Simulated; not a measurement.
# U2O2Se2, r2SCAN: a self-consistent calculation at fixed positions

Program: an electronic-structure code (development build), plane waves with its own PAW datasets. The cell is a known structure type with other elements put in, at an estimated volume. It was generated, and needn't be a real material.

## Input

Lengths are in Å, energies in eV and positions fractional. Keys for the starting density, mixing and convergence are left out.

```yaml
crystal:
  lattice:
    - [3.97816492, 0.0, 0.0]
    - [0.0, 3.97816492, 0.0]
    - [0.0, 0.0, 6.92943947]
  atoms:
    - { symbol: U, position: [0.0, 0.5, 0.2] }
    - { symbol: U, position: [0.5, 0.0, 0.8] }
    - { symbol: O, position: [0.0, 0.0, 0.0] }
    - { symbol: O, position: [0.5, 0.5, 0.0] }
    - { symbol: Se, position: [0.0, 0.5, 0.638] }
    - { symbol: Se, position: [0.5, 0.0, 0.362] }
kpoints:
  mp_grid: { grid: [5, 5, 3], shift: [0.5, 0.5, 0.0] }
magnetization:
  spin_polarized: false
scf:
  occupations: { method: fermi_dirac }
hamiltonian:
  pseudopotentials: { kind: paw }
  xc: r2scan
basis:
  ecutwfc: 500
```

## Result

- Free energy: -40300.3182 eV per cell, -6716.7197 eV per atom (its zero depends on the PAW datasets)
- Energy extrapolated to zero smearing: -40300.0369 eV per cell
- Valence electrons: 72
- k-points at the start of the run: 38 (the crystal's symmetry wasn't imposed)
- Spin: not polarised

Electrons near each atom are the smooth valence density's integral over a sphere (radii in Å: U 1.40, O 0.95, Se 1.40). The spheres may overlap, only waves up to 11 Å⁻¹ are summed, and the values aren't ionic charges.

| Atom | Electrons |
|---|---|
| U 1 | 10.74 |
| U 2 | 10.74 |
| O 3 | 5.71 |
| O 4 | 5.70 |
| Se 5 | 15.15 |
| Se 6 | 15.15 |

Long-wave Fourier components of the smooth valence density, as the integral over the cell of the density times exp(-iG·r), in electrons:

| h k l | d, Å | Re | Im |
|---|---|---|---|
| 0 0 1 | 6.929 | -0.69 | 0.00 |
| 0 0 2 | 3.465 | -5.08 | 0.00 |
| 0 1 1 | 3.450 | 0.00 | -5.48 |
| 0 1 -1 | 3.450 | 0.00 | 5.48 |
| 1 0 1 | 3.450 | 0.00 | 5.48 |
| 1 0 -1 | 3.450 | 0.00 | -5.48 |
| 1 1 0 | 2.813 | -22.0 | 0.00 |
| 1 -1 0 | 2.813 | -21.9 | 0.00 |
| 0 1 2 | 2.613 | 0.01 | 24.5 |
| 0 1 -2 | 2.613 | 0.01 | -24.5 |
| 1 0 2 | 2.613 | 0.01 | -24.5 |
| 1 0 -2 | 2.613 | 0.01 | 24.5 |
| 1 1 1 | 2.606 | 18.4 | 0.00 |
| 1 1 -1 | 2.606 | 18.4 | 0.00 |

This state isn't known to be the ground state.
